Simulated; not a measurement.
# NbO6LaBaTb, a composed functional: a self-consistent calculation at fixed positions

Program: an electronic-structure code (development build), plane waves with its own PAW datasets. The cell is a crystal's, with a point defect. It was generated, and needn't be a real material.

## Input

Lengths are in Å, energies in eV and positions fractional. Keys for the starting density, mixing and convergence are left out.

```yaml
crystal:
  lattice:
    - [0.049473, 6.056735, 0.019485]
    - [5.94218, 0.049473, 0.120105]
    - [2.910711, 3.039295, -4.187595]
  atoms:
    - { symbol: Nb, position: [0.517069, 0.513903, 0.9636] }
    - { symbol: O, position: [0.265284, 0.271193, 0.000286] }
    - { symbol: O, position: [0.227763, 0.660974, 0.043532] }
    - { symbol: O, position: [0.717471, 0.751463, 0.987978] }
    - { symbol: O, position: [0.791391, 0.308165, 0.971787] }
    - { symbol: La, position: [0.75205, 0.22465, 0.501424] }
    - { symbol: Ba, position: [0.210235, 0.718805, 0.547591] }
    - { symbol: O, position: [0.296362, 0.259764, 0.421899] }
    - { symbol: O, position: [0.744561, 0.729703, 0.536969] }
    - { symbol: Tb, position: [0.016874, 0.982981, 0.019611] }
kpoints:
  mp_grid: { grid: [4, 4, 4], shift: [0.0, 0.5, 0.0] }
magnetization:
  spin_polarized: false
scf:
  occupations: { method: fermi_dirac }
  lower_state_search: "off"
hamiltonian:
  pseudopotentials: { kind: paw }
  xc: { exchange: rpw86, correlation: vwn5 }
basis:
  ecutwfc: 420
```

## Result

- Free energy: -30661.6261 eV per cell, -3066.1626 eV per atom (its zero depends on the PAW datasets)
- Energy extrapolated to zero smearing: -30661.4672 eV per cell
- Valence electrons: 89
- k-points at the start of the run: 32
- Spin: not polarised

Electrons near each atom are the smooth valence density's integral over a sphere (radii in Å: Nb 1.40, O 0.95, La 1.40, Ba 1.40, Tb 1.40). The spheres may overlap, only waves up to 11 Å⁻¹ are summed, and the values aren't ionic charges.

| Atom | Electrons |
|---|---|
| Nb 1 | 12.53 |
| O 2 | 5.79 |
| O 3 | 5.83 |
| O 4 | 5.75 |
| O 5 | 5.75 |
| La 6 | 8.08 |
| Ba 7 | 7.41 |
| O 8 | 5.74 |
| O 9 | 5.88 |
| Tb 10 | 17.10 |

Long-wave Fourier components of the smooth valence density, as its integral over the cell times exp(-iG·r), in electrons:

| h k l | d, Å | Re | Im |
|---|---|---|---|
| 0 1 0 | 4.964 | -1.19 | 1.19 |
| 1 0 0 | 4.948 | 6.07 | 0.26 |
| 1 0 1 | 4.920 | 0.93 | -5.34 |
| 0 1 1 | 4.780 | -2.54 | -1.46 |
| 1 1 1 | 4.275 | 21.5 | -3.13 |
| 0 0 1 | 4.255 | 22.7 | 0.53 |
| 1 -1 0 | 4.206 | 22.2 | -1.20 |
| 1 1 0 | 3.067 | 15.2 | 2.16 |
| 1 -1 1 | 3.028 | 17.3 | -0.60 |
| 2 0 1 | 3.028 | 17.0 | -4.19 |
| 0 2 1 | 2.969 | 18.2 | 4.65 |
| 1 1 2 | 2.967 | 17.0 | -3.49 |
| 1 -1 -1 | 2.955 | 17.0 | 2.01 |
| 2 1 1 | 2.605 | 11.6 | -2.78 |

This state isn't known to be the ground state.
